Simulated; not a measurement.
# Ti2SmSi2, r2SCAN: a self-consistent calculation at fixed positions

Program: an electronic-structure code (development build), plane waves with its own PAW datasets. The cell is a known structure type with other elements put in, at an estimated volume. It was generated, and needn't be a real material.

## Input

Lengths are in Å, energies in eV and positions fractional. Keys for the starting density, mixing and convergence are left out.

```yaml
crystal:
  lattice:
    - [0.0, 4.13339817, 0.0]
    - [4.13339817, 0.0, 0.0]
    - [2.06669908, 2.06669908, -4.99985845]
  atoms:
    - { symbol: Ti, position: [0.75, 0.25, 0.5], spin: 1.0 }
    - { symbol: Ti, position: [0.25, 0.75, 0.5], spin: -1.0 }
    - { symbol: Sm, position: [0.0, 0.0, 0.0], spin: 5.0 }
    - { symbol: Si, position: [0.39, 0.39, 0.22] }
    - { symbol: Si, position: [0.61, 0.61, 0.78] }
kpoints:
  mp_grid: { grid: [5, 5, 4], shift: [0.0, 0.0, 0.5] }
magnetization:
  spin_polarized: true
scf:
  occupations: { method: cold, width: 0.0684 }
hamiltonian:
  pseudopotentials: { kind: paw }
  xc: r2scan
basis:
  ecutwfc: 500
```

## Result

- Free energy: -14547.2126 eV per cell, -2909.4425 eV per atom (its zero depends on the PAW datasets)
- Energy extrapolated to zero smearing: -14547.2133 eV per cell
- Valence electrons: 48
- k-points at the start of the run: 30
- Spin: collinear
- Total spin moment of the cell: about 5.3 μB

Electrons near each atom are the smooth valence density's integral over a sphere (radii in Å: Ti 1.40, Sm 1.40, Si 1.40). The spheres may overlap, only waves up to 11 Å⁻¹ are summed, and the values aren't ionic charges. The spin moments are the program's own, from other spheres that don't overlap.

| Atom | Electrons | Spin moment, μB |
|---|---|---|
| Ti 1 | 11.16 | -0.13 |
| Ti 2 | 11.16 | -0.13 |
| Sm 3 | 13.80 | 5.47 |
| Si 4 | 3.94 | -0.02 |
| Si 5 | 3.94 | -0.02 |

Long-wave Fourier components of the smooth valence density, as its integral over the cell times exp(-iG·r), in electrons:

| h k l | d, Å | Re | Im |
|---|---|---|---|
| 0 0 1 | 5.000 | -6.29 | 0.00 |
| 0 1 0 | 3.820 | 7.70 | 0.00 |
| 1 0 0 | 3.820 | 7.70 | 0.00 |
| 0 1 1 | 3.820 | 7.70 | 0.00 |
| 1 0 1 | 3.820 | 7.70 | 0.00 |
| 1 -1 0 | 2.923 | -3.62 | 0.00 |
| 1 1 1 | 2.923 | -3.62 | 0.00 |
| 0 1 2 | 2.595 | 8.13 | 0.00 |
| 0 1 -1 | 2.595 | 8.13 | 0.00 |
| 1 0 2 | 2.595 | 8.13 | 0.00 |
| 1 0 -1 | 2.595 | 8.13 | 0.00 |
| 1 1 0 | 2.523 | 19.8 | 0.00 |
| 1 1 2 | 2.523 | 19.8 | 0.00 |
| 1 -1 1 | 2.523 | 19.8 | 0.00 |

This state isn't known to be the ground state. An open f shell has many self-consistent states, and a run often ends in a higher one.
